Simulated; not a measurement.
# SrGeO3, PBE: a self-consistent calculation at fixed positions

Program: an electronic-structure code (development build), plane waves with its own PAW datasets. The cell matches entry 1551298 of the Crystallography Open Database, at 0.975 times its volume per atom.

## Input

Lengths are in Å, energies in eV and positions fractional. Keys for the starting density, mixing and convergence are left out.

```yaml
crystal:
  lattice:
    - [3.764776, 0.0, 0.0]
    - [0.0, 3.764776, 0.0]
    - [0.0, 0.0, 3.764776]
  atoms:
    - { symbol: Sr, position: [0.0, 0.0, 0.0] }
    - { symbol: Ge, position: [0.5, 0.5, 0.5] }
    - { symbol: O, position: [0.0, 0.5, 0.5] }
    - { symbol: O, position: [0.5, 0.0, 0.5] }
    - { symbol: O, position: [0.5, 0.5, 0.0] }
kpoints:
  mp_grid: { grid: [5, 5, 5], shift: [0.0, 0.0, 0.0] }
magnetization:
  spin_polarized: false
scf:
  occupations: { method: fermi_dirac, width: 0.0225 }
  lower_state_search: "off"
hamiltonian:
  pseudopotentials: { kind: paw }
  xc: pbe
basis:
  ecutwfc: 420
```

## Result

- Free energy: -9544.7491 eV per cell, -1908.9498 eV per atom (its zero depends on the PAW datasets)
- Energy extrapolated to zero smearing: -9544.7491 eV per cell
- Valence electrons: 42
- k-points at the start of the run: 10
- Spin: not polarised

Electrons near each atom are the smooth valence density's integral over a sphere (radii in Å: Sr 1.40, Ge 1.40, O 0.95). The spheres may overlap, only waves up to 11 Å⁻¹ are summed, and the values aren't ionic charges.

| Atom | Electrons |
|---|---|
| Sr 1 | 8.15 |
| Ge 2 | 14.61 |
| O 3 | 5.80 |
| O 4 | 5.80 |
| O 5 | 5.80 |

Long-wave Fourier components of the smooth valence density, as its integral over the cell times exp(-iG·r), in electrons:

| h k l | d, Å | Re | Im |
|---|---|---|---|
| 0 0 1 | 3.765 | -9.70 | 0.00 |
| 0 1 0 | 3.765 | -9.70 | 0.00 |
| 1 0 0 | 3.765 | -9.70 | 0.00 |
| 0 1 1 | 2.662 | 8.64 | 0.00 |
| 0 1 -1 | 2.662 | 8.64 | 0.00 |
| 1 0 1 | 2.662 | 8.64 | 0.00 |
| 1 0 -1 | 2.662 | 8.64 | 0.00 |
| 1 1 0 | 2.662 | 8.64 | 0.00 |
| 1 -1 0 | 2.662 | 8.64 | 0.00 |
| 1 1 1 | 2.174 | 5.24 | 0.00 |
| 1 1 -1 | 2.174 | 5.24 | 0.00 |
| 1 -1 1 | 2.174 | 5.24 | 0.00 |
| 1 -1 -1 | 2.174 | 5.24 | 0.00 |
| 0 0 2 | 1.882 | 17.3 | 0.00 |

This state isn't known to be the ground state.
